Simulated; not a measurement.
# Fe4N2, a composed functional: a self-consistent calculation at fixed positions

Program: an electronic-structure code (development build), plane waves with its own PAW datasets. The cell is a known structure type with other elements put in, at an estimated volume. It was generated, and needn't be a real material.

## Input

Lengths are in Å, energies in eV and positions fractional. Keys for the starting density, mixing and convergence are left out.

```yaml
crystal:
  lattice:
    - [2.881982, 0.0, 0.0]
    - [0.0, 4.65157, 0.0]
    - [0.0, 0.0, 4.387662]
  atoms:
    - { symbol: Fe, position: [0.0, 0.325, 0.261], spin: 4.0 }
    - { symbol: Fe, position: [0.5, 0.175, 0.761], spin: 4.0 }
    - { symbol: Fe, position: [0.0, 0.675, 0.739], spin: 4.0 }
    - { symbol: Fe, position: [0.5, 0.825, 0.239], spin: 4.0 }
    - { symbol: "N", position: [0.0, 0.0, 0.0], spin: 0.0 }
    - { symbol: "N", position: [0.5, 0.5, 0.5], spin: 0.0 }
kpoints:
  mp_grid: { grid: [4, 2, 3], shift: [0, 0, 0] }
magnetization:
  spin_polarized: true
scf:
  occupations: { method: fermi_dirac }
  lower_state_search: full
hamiltonian:
  pseudopotentials: { kind: paw }
  xc: { preset: r2scan0, exx: 0.082 }
basis:
  ecutwfc: 500
```

## Result

The hybrid ran on the mesh above. Its free energy and density were then corrected to a 6×4×4 mesh, by adding the change that an r2SCAN run showed between the two meshes.

- Free energy: -18709.4803 eV per cell, -3118.2467 eV per atom (its zero depends on the PAW datasets)
- Valence electrons: 74
- Spin: collinear
- Total spin moment of the cell: about 0.0 μB

Electrons near each atom are the smooth valence density's integral over a sphere (radii in Å: Fe 1.40, N 1.02). The spheres may overlap, only waves up to 11 Å⁻¹ are summed, and the values aren't ionic charges. The spin moments are the program's own, from other spheres that don't overlap.

| Atom | Electrons | Spin moment, μB |
|---|---|---|
| Fe 1 | 16.32 | -2.73 |
| Fe 2 | 16.32 | 2.73 |
| Fe 3 | 16.32 | -2.73 |
| Fe 4 | 16.32 | 2.73 |
| N 5 | 5.24 | 0.10 |
| N 6 | 5.24 | -0.10 |

Long-wave Fourier components of the smooth valence density, as the integral over the cell of the density times exp(-iG·r), in electrons:

| h k l | d, Å | Re | Im |
|---|---|---|---|
| 0 1 1 | 3.192 | 8.40 | 0.00 |
| 0 1 -1 | 3.192 | 8.40 | 0.00 |
| 1 1 0 | 2.450 | -12.5 | 0.00 |
| 1 -1 0 | 2.450 | -12.5 | 0.00 |
| 1 0 1 | 2.409 | 2.77 | 0.00 |
| 1 0 -1 | 2.409 | 2.77 | 0.00 |
| 0 2 0 | 2.326 | -17.2 | 0.00 |
| 0 0 2 | 2.194 | -31.3 | 0.00 |
| 1 1 1 | 2.139 | -31.8 | 0.00 |
| 1 1 -1 | 2.139 | 31.8 | 0.00 |
| 1 -1 1 | 2.139 | 31.8 | 0.00 |
| 1 -1 -1 | 2.139 | -31.8 | 0.00 |
| 0 2 1 | 2.055 | 27.8 | 0.00 |
| 0 2 -1 | 2.055 | -27.8 | 0.00 |

This state isn't known to be the ground state. The atoms' spin moments are those before the correction to the finer mesh. A hybrid can settle in a wrong state on a partly filled d or f shell, so these values are doubtful.
